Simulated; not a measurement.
# Sm2Br4, HSE06: a self-consistent calculation at fixed positions

Program: an electronic-structure code (development build), plane waves with its own PAW datasets. The cell is a known structure type with other elements put in, at an estimated volume. It was generated, and needn't be a real material.

## Input

Lengths are in Å, energies in eV and positions fractional. Keys for the starting density, mixing and convergence are left out.

```yaml
crystal:
  lattice:
    - [0.0, 0.0, 6.491247]
    - [5.363516, -3.327166, 3.245624]
    - [5.363516, 3.327166, -3.245624]
  atoms:
    - { symbol: Sm, position: [0.25, 0.0, 0.0] }
    - { symbol: Sm, position: [0.75, 0.0, 0.0] }
    - { symbol: Br, position: [0.21163, 0.91179, 0.33505] }
    - { symbol: Br, position: [0.78837, 0.08821, 0.66495] }
    - { symbol: Br, position: [0.28837, 0.33505, 0.91179] }
    - { symbol: Br, position: [0.71163, 0.66495, 0.08821] }
kpoints:
  mp_grid: { grid: [2, 2, 2], shift: [0, 0, 0] }
magnetization:
  spin_polarized: false
scf:
  occupations: { method: fermi_dirac }
hamiltonian:
  pseudopotentials: { kind: paw }
  xc: hse06
basis:
  ecutwfc: 420
```

## Result

The hybrid ran on the mesh above. Its free energy and density were then corrected to a 4×3×3 mesh, by adding the change that a PBE run showed between the two meshes.

- Free energy: -27629.1151 eV per cell, -4604.8525 eV per atom (its zero depends on the PAW datasets)
- Valence electrons: 60
- Spin: not polarised

Electrons near each atom are the smooth valence density's integral over a sphere (radii in Å: Sm 1.40, Br 1.40). The spheres may overlap, only waves up to 11 Å⁻¹ are summed, and the values aren't ionic charges.

| Atom | Electrons |
|---|---|
| Sm 1 | 14.25 |
| Sm 2 | 14.25 |
| Br 3 | 6.35 |
| Br 4 | 6.35 |
| Br 5 | 6.35 |
| Br 6 | 6.35 |

Long-wave Fourier components of the smooth valence density, as its integral over the cell times exp(-iG·r), in electrons:

| h k l | d, Å | Re | Im |
|---|---|---|---|
| 0 0 1 | 5.655 | 29.8 | 0.00 |
| 0 1 0 | 5.655 | 29.8 | 0.00 |
| 0 1 1 | 5.364 | 26.0 | 0.00 |
| 1 0 -2 | 3.512 | -14.5 | 0.00 |
| 1 2 0 | 3.512 | 14.5 | 0.00 |
| 1 1 1 | 3.512 | -14.5 | 0.00 |
| 1 -1 -1 | 3.512 | 14.5 | 0.00 |
| 0 1 -1 | 3.327 | 7.48 | 0.00 |
| 2 1 -1 | 3.246 | -5.50 | 0.00 |
| 0 1 2 | 3.150 | 16.6 | 0.00 |
| 0 2 1 | 3.150 | 16.6 | 0.00 |
| 1 -1 -2 | 3.132 | -0.04 | 0.00 |
| 1 2 1 | 3.132 | 0.04 | 0.00 |
| 1 0 1 | 2.854 | -3.64 | 0.00 |

A later search on this cell and these settings reached a lower state, so the state above isn't the ground state.
